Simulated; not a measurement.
# BiRb2NaF6, PBE: a self-consistent calculation at fixed positions

Program: an electronic-structure code (development build), plane waves with its own PAW datasets. The cell is strained, with displaced atoms. It was generated, and needn't be a real material.

## Input

Lengths are in Å, energies in eV and positions fractional. Keys for the starting density, mixing and convergence are left out.

```yaml
crystal:
  lattice:
    - [-0.00288, 4.470693, 4.445445]
    - [4.463002, -0.003885, 4.446449]
    - [4.466196, 4.474891, -0.007079]
  atoms:
    - { symbol: Bi, position: [0.992134, 0.000255, 0.003341] }
    - { symbol: Rb, position: [0.242903, 0.256619, 0.250864] }
    - { symbol: Rb, position: [0.743562, 0.749512, 0.745386] }
    - { symbol: Na, position: [0.51332, 0.49166, 0.496578] }
    - { symbol: F, position: [0.76299, 0.243522, 0.241566] }
    - { symbol: F, position: [0.246383, 0.756565, 0.241407] }
    - { symbol: F, position: [0.245177, 0.743404, 0.77046] }
    - { symbol: F, position: [0.768991, 0.239592, 0.774331] }
    - { symbol: F, position: [0.243314, 0.230423, 0.775853] }
    - { symbol: F, position: [0.776294, 0.750349, 0.235503] }
kpoints:
  mp_grid: { grid: [4, 4, 4], shift: [0.0, 0.0, 0.5] }
magnetization:
  spin_polarized: false
scf:
  occupations: { method: fermi_dirac }
  lower_state_search: "off"
hamiltonian:
  pseudopotentials: { kind: paw }
  xc: pbe
basis:
  ecutwfc: 420
```

## Result

- Free energy: -25276.5435 eV per cell, -2527.6543 eV per atom (its zero depends on the PAW datasets)
- Energy extrapolated to zero smearing: -25276.5435 eV per cell
- Valence electrons: 84
- k-points at the start of the run: 32
- Spin: not polarised

Electrons near each atom are the smooth valence density's integral over a sphere (radii in Å: Bi 1.40, Rb 1.40, Na 1.40, F 0.96). The spheres may overlap, only waves up to 11 Å⁻¹ are summed, and the values aren't ionic charges.

| Atom | Electrons |
|---|---|
| Bi 1 | 13.06 |
| Rb 2 | 7.45 |
| Rb 3 | 7.45 |
| Na 4 | 8.38 |
| F 5 | 6.72 |
| F 6 | 6.71 |
| F 7 | 6.71 |
| F 8 | 6.76 |
| F 9 | 6.72 |
| F 10 | 6.74 |

Long-wave Fourier components of the smooth valence density, as its integral over the cell times exp(-iG·r), in electrons:

| h k l | d, Å | Re | Im |
|---|---|---|---|
| 0 0 1 | 5.160 | 7.61 | -0.60 |
| 0 1 0 | 5.154 | 4.82 | -0.31 |
| 1 0 0 | 5.153 | 6.67 | 0.97 |
| 1 1 1 | 5.149 | 6.64 | 0.16 |
| 1 0 1 | 4.475 | 19.1 | -1.68 |
| 0 1 1 | 4.466 | 18.9 | 0.20 |
| 1 1 0 | 4.449 | 19.1 | -0.27 |
| 1 1 2 | 3.161 | 13.0 | 1.89 |
| 1 -1 0 | 3.161 | 12.6 | 0.09 |
| 0 1 -1 | 3.158 | 12.9 | -0.77 |
| 1 0 -1 | 3.154 | 12.9 | 0.30 |
| 2 1 1 | 3.152 | 12.9 | 2.72 |
| 1 2 1 | 3.150 | 12.5 | -0.68 |
| 1 0 2 | 2.698 | 0.92 | 0.40 |

This state isn't known to be the ground state.
